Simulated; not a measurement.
# Tl2Na2, r2SCAN: a self-consistent calculation at fixed positions

Program: an electronic-structure code (development build), plane waves with its own PAW datasets. The cell matches entry 1522845 of the Crystallography Open Database, at 1.058 times its volume per atom.

## Input

Lengths are in Å, energies in eV and positions fractional. Keys for the starting density, mixing and convergence are left out.

```yaml
crystal:
  lattice:
    - [0.0, 3.801758, 3.801758]
    - [3.801758, 0.0, 3.801758]
    - [3.801758, 3.801758, 0.0]
  atoms:
    - { symbol: Tl, position: [0.5, 0.5, 0.5] }
    - { symbol: Tl, position: [0.75, 0.75, 0.75] }
    - { symbol: Na, position: [0.0, 0.0, 0.0] }
    - { symbol: Na, position: [0.25, 0.25, 0.25] }
kpoints:
  mp_grid: { grid: [4, 4, 4], shift: [0.0, 0.0, 0.0] }
magnetization:
  spin_polarized: false
scf:
  occupations: { method: gaussian, width: 0.034 }
  lower_state_search: "off"
hamiltonian:
  pseudopotentials: { kind: paw }
  xc: r2scan
basis:
  ecutwfc: 500
```

## Result

- Free energy: -25894.8877 eV per cell, -6473.7219 eV per atom (its zero depends on the PAW datasets)
- Energy extrapolated to zero smearing: -25894.8853 eV per cell
- Valence electrons: 44
- k-points at the start of the run: 8
- Spin: not polarised

Electrons near each atom are the smooth valence density's integral over a sphere (radii in Å: Tl 1.40, Na 1.40). The spheres may overlap, only waves up to 11 Å⁻¹ are summed, and the values aren't ionic charges.

| Atom | Electrons |
|---|---|
| Tl 1 | 11.29 |
| Tl 2 | 11.29 |
| Na 3 | 8.23 |
| Na 4 | 8.23 |

Long-wave Fourier components of the smooth valence density, as its integral over the cell times exp(-iG·r), in electrons:

| h k l | d, Å | Re | Im |
|---|---|---|---|
| 0 1 0 | 4.390 | -2.00 | 2.00 |
| 1 0 0 | 4.390 | -2.00 | 2.00 |
| 0 0 1 | 4.390 | -2.00 | 2.00 |
| 1 1 1 | 4.390 | -2.00 | -2.00 |
| 1 -1 0 | 2.688 | 24.7 | 0.00 |
| 0 1 -1 | 2.688 | 24.7 | 0.00 |
| 1 0 -1 | 2.688 | 24.7 | 0.00 |
| 1 2 1 | 2.688 | 24.7 | 0.00 |
| 2 1 1 | 2.688 | 24.7 | 0.00 |
| 1 1 2 | 2.688 | 24.7 | 0.00 |
| 0 2 1 | 2.292 | 1.06 | 1.06 |
| 1 1 -1 | 2.292 | 1.06 | -1.06 |
| 1 2 0 | 2.292 | 1.06 | 1.06 |
| 1 -1 1 | 2.292 | 1.06 | -1.06 |

This state isn't known to be the ground state.
